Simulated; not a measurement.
# PO, HSE06: a self-consistent calculation at fixed positions

Program: an electronic-structure code (development build), plane waves with its own PAW datasets. The cell is a known structure type with other elements put in, at an estimated volume. It was generated, and needn't be a real material.

## Input

Lengths are in Å, energies in eV and positions fractional. Keys for the starting density, mixing and convergence are left out.

```yaml
crystal:
  lattice:
    - [2.82166, 0.0, 0.0]
    - [0.0, 2.82166, 0.0]
    - [0.0, 0.0, 2.82166]
  atoms:
    - { symbol: P, position: [0.5, 0.5, 0.5] }
    - { symbol: O, position: [0.0, 0.0, 0.0] }
kpoints:
  mp_grid: { grid: [4, 4, 4], shift: [0, 0, 0] }
magnetization:
  spin_polarized: false
scf:
  occupations: { method: fermi_dirac }
hamiltonian:
  pseudopotentials: { kind: paw }
  xc: hse06
basis:
  ecutwfc: 420
```

## Result

The hybrid ran on the mesh above. Its free energy and density were then corrected to a 6×6×6 mesh, by adding the change that a PBE run showed between the two meshes.

- Free energy: -1318.6263 eV per cell, -659.3131 eV per atom (its zero depends on the PAW datasets)
- Valence electrons: 11
- k-points at the start of the run: 10
- Spin: not polarised

Electrons near each atom are the smooth valence density's integral over a sphere (radii in Å: P 1.39, O 0.95). The spheres may overlap, only waves up to 11 Å⁻¹ are summed, and the values aren't ionic charges.

| Atom | Electrons |
|---|---|
| P 1 | 3.93 |
| O 2 | 5.46 |

Long-wave Fourier components of the smooth valence density, as its integral over the cell times exp(-iG·r), in electrons:

| h k l | d, Å | Re | Im |
|---|---|---|---|
| 0 0 1 | 2.822 | 2.88 | 0.00 |
| 0 1 0 | 2.822 | 2.88 | 0.00 |
| 1 0 0 | 2.822 | 2.88 | 0.00 |
| 0 1 1 | 1.995 | 3.21 | 0.00 |
| 0 1 -1 | 1.995 | 3.21 | 0.00 |
| 1 0 1 | 1.995 | 3.21 | 0.00 |
| 1 0 -1 | 1.995 | 3.21 | 0.00 |
| 1 1 0 | 1.995 | 3.21 | 0.00 |
| 1 -1 0 | 1.995 | 3.21 | 0.00 |
| 1 1 1 | 1.629 | 2.13 | 0.00 |
| 1 1 -1 | 1.629 | 2.13 | 0.00 |
| 1 -1 1 | 1.629 | 2.13 | 0.00 |
| 1 -1 -1 | 1.629 | 2.13 | 0.00 |
| 0 0 2 | 1.411 | 1.33 | 0.00 |

This state isn't known to be the ground state.
